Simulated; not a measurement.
# Cs4Cr2Mo2O12, PBE +U: a self-consistent calculation at fixed positions

Program: an electronic-structure code (development build), plane waves with its own PAW datasets. The cell is a known structure type with other elements put in, at an estimated volume. It was generated, and needn't be a real material.

## Input

Lengths are in Å, energies in eV and positions fractional. Keys for the starting density, mixing and convergence are left out.

```yaml
crystal:
  lattice:
    - [4.2352809, 8.4705618, 4.2352809]
    - [4.2352809, 0.0, 4.2352809]
    - [-4.2352809, 0.0, 4.2352809]
  atoms:
    - { symbol: Cs, position: [0.25, 0.25, 0.0] }
    - { symbol: Cs, position: [0.75, 0.25, 0.5] }
    - { symbol: Cs, position: [0.25, 0.75, 0.5] }
    - { symbol: Cs, position: [0.75, 0.75, 0.0] }
    - { symbol: Cr, position: [0.0, 0.5, 0.5] }
    - { symbol: Cr, position: [0.5, 0.5, 0.0] }
    - { symbol: Mo, position: [0.0, 0.0, 0.0] }
    - { symbol: Mo, position: [0.5, 0.0, 0.5] }
    - { symbol: O, position: [0.0, 0.2432, 0.7568] }
    - { symbol: O, position: [0.5, 0.2432, 0.2568] }
    - { symbol: O, position: [0.2432, 0.7568, 0.0] }
    - { symbol: O, position: [0.7432, 0.7568, 0.5] }
    - { symbol: O, position: [0.0, 0.7568, 0.2432] }
    - { symbol: O, position: [0.5, 0.7568, 0.7432] }
    - { symbol: O, position: [0.2568, 0.2432, 0.5] }
    - { symbol: O, position: [0.7568, 0.2432, 0.0] }
    - { symbol: O, position: [0.0, 0.2432, 0.2432] }
    - { symbol: O, position: [0.5, 0.2432, 0.7432] }
    - { symbol: O, position: [0.0, 0.7568, 0.7568] }
    - { symbol: O, position: [0.5, 0.7568, 0.2568] }
kpoints:
  mp_grid: { grid: [2, 4, 3], shift: [0.5, 0.0, 0.0] }
magnetization:
  spin_polarized: true
scf:
  occupations: { method: fermi_dirac }
hamiltonian:
  pseudopotentials: { kind: paw }
  xc: pbe
  hubbard:
    projectors: all-electron-ortho-atomic
    sites:
      - { species: Cr, l: d, u_eff: 4.55 }
      - { species: O, l: p, u_eff: 1.57 }
basis:
  ecutwfc: 420
```

## Result

- Free energy: -46145.5485 eV per cell, -2307.2774 eV per atom (its zero depends on the PAW datasets)
- Energy extrapolated to zero smearing: -46145.3393 eV per cell
- Valence electrons: 164
- k-points at the start of the run: 12 (the crystal's symmetry wasn't imposed)
- Spin: collinear
- Total spin moment of the cell: about 4.1 μB

Electrons near each atom are the smooth valence density's integral over a sphere (radii in Å: Cs 1.40, Cr 1.40, Mo 1.40, O 0.95). The spheres may overlap, only waves up to 11 Å⁻¹ are summed, and the values aren't ionic charges. The spin moments are the program's own, from other spheres that don't overlap.

| Atom | Electrons | Spin moment, μB |
|---|---|---|
| Cs 1 | 6.77 | -0.03 |
| Cs 2 | 6.77 | -0.03 |
| Cs 3 | 6.77 | -0.03 |
| Cs 4 | 6.77 | -0.03 |
| Cr 5 | 12.84 | 2.74 |
| Cr 6 | 12.84 | 2.74 |
| Mo 7 | 12.59 | 0.15 |
| Mo 8 | 12.59 | 0.15 |
| O 9 | 5.57 | -0.21 |
| O 10 | 5.57 | -0.21 |
| O 11 | 5.57 | -0.21 |
| O 12 | 5.57 | -0.21 |
| O 13 | 5.57 | -0.21 |
| O 14 | 5.57 | -0.21 |
| O 15 | 5.57 | -0.21 |
| O 16 | 5.57 | -0.21 |
| O 17 | 5.57 | -0.21 |
| O 18 | 5.57 | -0.21 |
| O 19 | 5.57 | -0.21 |
| O 20 | 5.57 | -0.21 |

Long-wave Fourier components of the smooth valence density, as its integral over the cell times exp(-iG·r), in electrons:

| h k l | d, Å | Re | Im |
|---|---|---|---|
| 0 1 0 | 4.891 | 0.99 | 0.00 |
| 1 0 1 | 4.891 | 0.99 | 0.00 |
| 1 0 -1 | 4.891 | 0.99 | 0.00 |
| 2 1 0 | 4.891 | 0.99 | 0.00 |
| 1 1 1 | 4.235 | 41.9 | 0.00 |
| 1 1 -1 | 4.235 | 41.9 | 0.00 |
| 2 0 0 | 4.235 | 41.9 | 0.00 |
| 0 0 2 | 2.995 | 27.1 | 0.00 |
| 1 -1 1 | 2.995 | 27.2 | 0.00 |
| 1 -1 -1 | 2.995 | 27.2 | 0.00 |
| 2 2 0 | 2.995 | 27.1 | 0.00 |
| 3 1 1 | 2.995 | 27.2 | 0.00 |
| 3 1 -1 | 2.995 | 27.2 | 0.00 |
| 0 1 -2 | 2.554 | -4.70 | 0.00 |

This state isn't known to be the ground state.
